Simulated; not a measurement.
# MoO3Sr, r2SCAN0: a self-consistent calculation at fixed positions

Program: an electronic-structure code (development build), plane waves with its own PAW datasets. The cell is a known structure type with other elements put in, at an estimated volume. It was generated, and needn't be a real material.

## Input

Lengths are in Å, energies in eV and positions fractional. Keys for the starting density, mixing and convergence are left out.

```yaml
crystal:
  lattice:
    - [3.929245, 0.0, 0.0]
    - [0.0, 3.929245, 0.0]
    - [0.0, 0.0, 3.929245]
  atoms:
    - { symbol: Mo, position: [0.5, 0.5, 0.5], spin: 2.0 }
    - { symbol: O, position: [0.5, 0.5, 0.0] }
    - { symbol: O, position: [0.0, 0.5, 0.5] }
    - { symbol: O, position: [0.5, 0.0, 0.5] }
    - { symbol: Sr, position: [0.0, 0.0, 0.0] }
kpoints:
  mp_grid: { grid: [5, 5, 5], shift: [0, 0, 0] }
magnetization:
  spin_polarized: true
scf:
  occupations: { method: fermi_dirac, width: 0.0203 }
hamiltonian:
  pseudopotentials: { kind: paw }
  xc: r2scan0
basis:
  ecutwfc: 500
```

## Result

- Free energy: -10230.6810 eV per cell, -2046.1362 eV per atom (its zero depends on the PAW datasets)
- Energy extrapolated to zero smearing: -10230.6805 eV per cell
- Valence electrons: 42
- k-points at the start of the run: 10
- Spin: collinear
- Total spin moment of the cell: about 2.0 μB

Electrons near each atom are the smooth valence density's integral over a sphere (radii in Å: Mo 1.40, O 0.95, Sr 1.40). The spheres may overlap, only waves up to 11 Å⁻¹ are summed, and the values aren't ionic charges. The spin moments are the program's own, from other spheres that don't overlap.

| Atom | Electrons | Spin moment, μB |
|---|---|---|
| Mo 1 | 13.51 | 1.05 |
| O 2 | 5.86 | 0.04 |
| O 3 | 5.86 | 0.04 |
| O 4 | 5.87 | 0.10 |
| Sr 5 | 8.02 | 0.00 |

Long-wave Fourier components of the smooth valence density, as its integral over the cell times exp(-iG·r), in electrons:

| h k l | d, Å | Re | Im |
|---|---|---|---|
| 0 0 1 | 3.929 | -8.62 | 0.00 |
| 0 1 0 | 3.929 | -8.52 | 0.00 |
| 1 0 0 | 3.929 | -8.62 | 0.00 |
| 0 1 1 | 2.778 | 6.82 | 0.00 |
| 0 1 -1 | 2.778 | 6.82 | 0.00 |
| 1 0 1 | 2.778 | 6.85 | 0.00 |
| 1 0 -1 | 2.778 | 6.85 | 0.00 |
| 1 1 0 | 2.778 | 6.82 | 0.00 |
| 1 -1 0 | 2.778 | 6.82 | 0.00 |
| 1 1 1 | 2.269 | 8.44 | 0.00 |
| 1 1 -1 | 2.269 | 8.44 | 0.00 |
| 1 -1 1 | 2.269 | 8.44 | 0.00 |
| 1 -1 -1 | 2.269 | 8.44 | 0.00 |
| 0 0 2 | 1.965 | 15.4 | 0.00 |

This state isn't known to be the ground state.
